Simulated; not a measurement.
# KCrF6P2, r2SCAN: a self-consistent calculation at fixed positions

Program: an electronic-structure code (development build), plane waves with its own PAW datasets. The cell is a known structure type with other elements put in, then strained and with its atoms displaced. It was generated, and needn't be a real material.

## Input

Lengths are in Å, energies in eV and positions fractional. Keys for the starting density, mixing and convergence are left out.

```yaml
crystal:
  lattice:
    - [-0.084976, 4.034565, 4.300037]
    - [3.918139, 0.020369, 4.194692]
    - [3.906891, 3.917971, 0.031618]
  atoms:
    - { symbol: K, position: [0.503126, 0.501189, 0.494826] }
    - { symbol: Cr, position: [0.997913, 0.993145, 0.012647] }
    - { symbol: F, position: [0.781736, 0.215789, 0.207681] }
    - { symbol: F, position: [0.222155, 0.780977, 0.213548] }
    - { symbol: F, position: [0.218694, 0.784541, 0.786927] }
    - { symbol: F, position: [0.784716, 0.218432, 0.784633] }
    - { symbol: F, position: [0.217183, 0.205167, 0.786721] }
    - { symbol: F, position: [0.793987, 0.780814, 0.209483] }
    - { symbol: P, position: [0.245018, 0.253354, 0.254256] }
    - { symbol: P, position: [0.748075, 0.755122, 0.75116] }
kpoints:
  mp_grid: { grid: [4, 4, 4], shift: [0.5, 0.5, 0.0] }
magnetization:
  spin_polarized: true
  magnetic_field: -91.0
scf:
  occupations: { method: fermi_dirac }
hamiltonian:
  pseudopotentials: { kind: paw }
  xc: r2scan
basis:
  ecutwfc: 500
```

## Result

- Free energy: -11298.1031 eV per cell, -1129.8103 eV per atom (its zero depends on the PAW datasets)
- Energy extrapolated to zero smearing: -11298.0112 eV per cell
- Valence electrons: 75
- k-points at the start of the run: 32
- Spin: collinear
- Total spin moment of the cell: about -1.9 μB

Electrons near each atom are the smooth valence density's integral over a sphere (radii in Å: K 1.40, Cr 1.40, F 0.96, P 1.39). The spheres may overlap, only waves up to 11 Å⁻¹ are summed, and the values aren't ionic charges. The spin moments are the program's own, from other spheres that don't overlap.

| Atom | Electrons | Spin moment, μB |
|---|---|---|
| K 1 | 8.13 | 0.00 |
| Cr 2 | 17.14 | -1.52 |
| F 3 | 6.86 | 0.00 |
| F 4 | 6.84 | 0.00 |
| F 5 | 6.82 | 0.01 |
| F 6 | 6.81 | 0.01 |
| F 7 | 6.75 | 0.00 |
| F 8 | 6.78 | -0.03 |
| P 9 | 3.66 | -1.47 |
| P 10 | 3.70 | 1.51 |

Long-wave Fourier components of the smooth valence density, as its integral over the cell times exp(-iG·r), in electrons:

| h k l | d, Å | Re | Im |
|---|---|---|---|
| 1 0 0 | 4.788 | 12.6 | 0.14 |
| 1 1 1 | 4.654 | 13.6 | -0.25 |
| 0 1 0 | 4.631 | 12.7 | 0.69 |
| 0 0 1 | 4.607 | 13.3 | -0.92 |
| 1 1 0 | 4.229 | 25.6 | 0.09 |
| 1 0 1 | 3.964 | 24.9 | -0.56 |
| 0 1 1 | 3.954 | 25.2 | 0.60 |
| 2 1 1 | 2.941 | 8.38 | 0.47 |
| 1 0 -1 | 2.914 | 8.41 | 1.01 |
| 1 2 1 | 2.863 | 8.40 | -0.84 |
| 0 1 -1 | 2.845 | 7.94 | 0.40 |
| 1 -1 0 | 2.833 | 7.50 | -0.80 |
| 1 1 2 | 2.766 | 8.00 | -0.68 |
| 2 1 0 | 2.562 | 0.98 | 0.87 |

A later search on this cell and these settings reached a state 3.4 meV per atom lower, so the state above isn't the ground state.
